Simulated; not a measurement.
# Hf2Co2, PBE: a self-consistent calculation at fixed positions

Program: an electronic-structure code (development build), plane waves with its own PAW datasets. The cell is strained, with displaced atoms. It was generated, and needn't be a real material.

## Input

Lengths are in Å, energies in eV and positions fractional. Keys for the starting density, mixing and convergence are left out.

```yaml
crystal:
  lattice:
    - [6.430678, -0.008171, 0.001936]
    - [-0.004086, 3.175343, 0.003266]
    - [0.000968, 0.003266, 3.198802]
  atoms:
    - { symbol: Hf, position: [0.25802, 0.489705, 0.496875] }
    - { symbol: Hf, position: [0.760673, 0.498504, 0.491923] }
    - { symbol: Co, position: [0.994803, 0.00469, 0.990655] }
    - { symbol: Co, position: [0.496306, 0.967443, 0.025173] }
kpoints:
  mp_grid: { grid: [3, 6, 6], shift: [0.5, 0.0, 0.5] }
magnetization:
  spin_polarized: false
scf:
  occupations: { method: methfessel_paxton, width: 0.0775 }
  lower_state_search: "off"
hamiltonian:
  pseudopotentials: { kind: paw }
  xc: pbe
basis:
  ecutwfc: 420
```

## Result

- Free energy: -41696.3059 eV per cell, -10424.0765 eV per atom (its zero depends on the PAW datasets)
- Energy extrapolated to zero smearing: -41696.3046 eV per cell
- Valence electrons: 86
- k-points at the start of the run: 54
- Spin: not polarised

Electrons near each atom are the smooth valence density's integral over a sphere (radii in Å: Hf 1.40, Co 1.39). The spheres may overlap, only waves up to 11 Å⁻¹ are summed, and the values aren't ionic charges.

| Atom | Electrons |
|---|---|
| Hf 1 | 24.03 |
| Hf 2 | 24.04 |
| Co 3 | 16.79 |
| Co 4 | 16.77 |

Long-wave Fourier components of the smooth valence density, as its integral over the cell times exp(-iG·r), in electrons:

| h k l | d, Å | Re | Im |
|---|---|---|---|
| 1 0 0 | 6.431 | 0.39 | 0.13 |
| 2 0 0 | 3.215 | -9.93 | 5.76 |
| 0 0 1 | 3.199 | -10.2 | -2.58 |
| 0 1 0 | 3.175 | -10.2 | 0.94 |
| 1 0 1 | 2.865 | 0.30 | 2.80 |
| 1 0 -1 | 2.863 | -0.60 | -2.50 |
| 1 -1 0 | 2.850 | 0.83 | 2.94 |
| 1 1 0 | 2.844 | -0.88 | -2.73 |
| 2 0 1 | 2.268 | 48.6 | -2.14 |
| 2 0 -1 | 2.267 | 48.3 | -1.98 |
| 2 -1 0 | 2.262 | 48.2 | -4.90 |
| 2 1 0 | 2.256 | 48.1 | 0.79 |
| 0 1 1 | 2.256 | 48.5 | 2.78 |
| 0 1 -1 | 2.251 | 47.7 | 2.86 |

This state isn't known to be the ground state.
